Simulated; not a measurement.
# Co8B2Nd2, r2SCAN: a self-consistent calculation at fixed positions

Program: an electronic-structure code (development build), plane waves with its own PAW datasets. The cell is strained, with displaced atoms. It was generated, and needn't be a real material.

## Input

Lengths are in Å, energies in eV and positions fractional. Keys for the starting density, mixing and convergence are left out.

```yaml
crystal:
  lattice:
    - [2.444814, 4.458224, 0.010006]
    - [-2.580403, 4.536506, 0.028262]
    - [-0.024575, 0.029741, 7.069758]
  atoms:
    - { symbol: Co, position: [0.337929, 0.332412, 0.992563] }
    - { symbol: Co, position: [0.660323, 0.677964, 0.00987] }
    - { symbol: B, position: [0.322415, 0.333925, 0.49051] }
    - { symbol: B, position: [0.67367, 0.681065, 0.50575] }
    - { symbol: Co, position: [0.495372, 0.496932, 0.278683] }
    - { symbol: Co, position: [0.509615, 0.01352, 0.289464] }
    - { symbol: Co, position: [0.993415, 0.497226, 0.285867] }
    - { symbol: Co, position: [0.990598, 0.502258, 0.708843] }
    - { symbol: Co, position: [0.49596, 0.998082, 0.716482] }
    - { symbol: Co, position: [0.507776, 0.506658, 0.707825] }
    - { symbol: Nd, position: [0.987285, 0.010644, 0.996811] }
    - { symbol: Nd, position: [0.008315, 0.002652, 0.505213] }
kpoints:
  mp_grid: { grid: [4, 4, 3], shift: [0.0, 0.0, 0.5] }
magnetization:
  spin_polarized: false
scf:
  occupations: { method: methfessel_paxton, width: 0.0211 }
  lower_state_search: standard
hamiltonian:
  pseudopotentials: { kind: paw }
  xc: r2scan
basis:
  ecutwfc: 500
```

## Result

- Free energy: -56049.7770 eV per cell, -4670.8148 eV per atom (its zero depends on the PAW datasets)
- Energy extrapolated to zero smearing: -56049.7772 eV per cell
- Valence electrons: 170
- k-points at the start of the run: 26
- Spin: not polarised

Electrons near each atom are the smooth valence density's integral over a sphere (radii in Å: Co 1.39, B 1.15, Nd 1.40). The spheres may overlap, only waves up to 11 Å⁻¹ are summed, and the values aren't ionic charges.

| Atom | Electrons |
|---|---|
| Co 1 | 16.70 |
| Co 2 | 16.70 |
| B 3 | 2.98 |
| B 4 | 3.02 |
| Co 5 | 16.92 |
| Co 6 | 17.05 |
| Co 7 | 17.08 |
| Co 8 | 17.09 |
| Co 9 | 17.02 |
| Co 10 | 16.95 |
| Nd 11 | 11.57 |
| Nd 12 | 11.59 |

Long-wave Fourier components of the smooth valence density, as its integral over the cell times exp(-iG·r), in electrons:

| h k l | d, Å | Re | Im |
|---|---|---|---|
| 0 0 1 | 7.069 | 4.75 | 0.03 |
| 1 1 0 | 4.496 | -27.5 | -0.62 |
| 0 1 0 | 4.444 | -26.0 | -1.05 |
| 1 0 0 | 4.329 | -27.8 | 2.43 |
| 1 1 1 | 3.808 | -1.95 | 1.34 |
| 0 1 1 | 3.780 | -6.20 | 1.13 |
| 1 1 -1 | 3.779 | -8.06 | 1.02 |
| 0 1 -1 | 3.745 | -3.42 | -1.00 |
| 1 0 -1 | 3.695 | -8.29 | -0.14 |
| 1 0 1 | 3.689 | -6.31 | 1.02 |
| 0 0 2 | 3.535 | -26.7 | -2.52 |
| 1 1 2 | 2.790 | 15.2 | -1.35 |
| 0 1 2 | 2.780 | 24.6 | 3.77 |
| 1 1 -2 | 2.768 | 23.6 | 2.27 |

This state isn't known to be the ground state.
